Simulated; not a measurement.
# Ca2Rb2Pd4, a composed functional: a self-consistent calculation at fixed positions

Program: an electronic-structure code (development build), plane waves with its own PAW datasets. The cell is disordered. It was generated, and needn't be a real material.

## Input

Lengths are in Å, energies in eV and positions fractional. Keys for the starting density, mixing and convergence are left out.

```yaml
crystal:
  lattice:
    - [5.909808, -0.559373, -1.705039]
    - [0.444755, 5.496133, 0.611599]
    - [0.604791, 0.906403, 5.776534]
  atoms:
    - { symbol: Ca, position: [0.997038, 0.107234, 0.575497] }
    - { symbol: Ca, position: [0.799507, 0.020302, 0.01276] }
    - { symbol: Rb, position: [0.765636, 0.616686, 0.518497] }
    - { symbol: Rb, position: [0.313451, 0.09921, 0.073235] }
    - { symbol: Pd, position: [0.328275, 0.429733, 0.553172] }
    - { symbol: Pd, position: [0.054924, 0.598972, 0.181072] }
    - { symbol: Pd, position: [0.54727, 0.056385, 0.572818] }
    - { symbol: Pd, position: [0.210376, 0.658335, 0.814481] }
kpoints:
  mp_grid: { grid: [3, 4, 3], shift: [0.0, 0.0, 0.5] }
magnetization:
  spin_polarized: false
scf:
  occupations: { method: fermi_dirac }
  lower_state_search: "off"
hamiltonian:
  pseudopotentials: { kind: paw }
  xc:
    exchange: { pbe: { weight: 1.0, kappa: 0.702, mu: 0.2005 } }
    correlation: pbe
basis:
  ecutwfc: 420
```

## Result

- Free energy: -37954.4806 eV per cell, -4744.3101 eV per atom (its zero depends on the PAW datasets)
- Energy extrapolated to zero smearing: -37954.4139 eV per cell
- Valence electrons: 110
- k-points at the start of the run: 19
- Spin: not polarised

Electrons near each atom are the smooth valence density's integral over a sphere (radii in Å: Ca 1.40, Rb 1.40, Pd 1.40). The spheres may overlap, only waves up to 11 Å⁻¹ are summed, and the values aren't ionic charges.

| Atom | Electrons |
|---|---|
| Ca 1 | 8.70 |
| Ca 2 | 8.59 |
| Rb 3 | 7.63 |
| Rb 4 | 7.59 |
| Pd 5 | 17.49 |
| Pd 6 | 17.39 |
| Pd 7 | 17.34 |
| Pd 8 | 17.37 |

Long-wave Fourier components of the smooth valence density, as its integral over the cell times exp(-iG·r), in electrons:

| h k l | d, Å | Re | Im |
|---|---|---|---|
| 1 0 0 | 6.067 | 4.92 | -22.0 |
| 0 0 1 | 5.567 | -16.1 | 13.2 |
| 0 1 0 | 5.343 | -6.21 | 4.78 |
| 1 0 -1 | 4.533 | 11.3 | 9.94 |
| 0 1 1 | 4.499 | 3.63 | 19.7 |
| 1 1 0 | 4.024 | -9.41 | 39.9 |
| 1 -1 0 | 3.995 | -18.4 | 9.24 |
| 1 -1 -1 | 3.885 | -1.11 | -4.33 |
| 1 0 1 | 3.774 | 25.9 | -15.4 |
| 0 1 -1 | 3.426 | 1.10 | 9.36 |
| 1 1 1 | 3.392 | 1.60 | 12.5 |
| 1 1 -1 | 3.144 | 11.6 | -13.9 |
| 2 0 0 | 3.034 | -4.10 | -2.68 |
| 2 0 -1 | 2.894 | -10.1 | 7.96 |

This state isn't known to be the ground state.
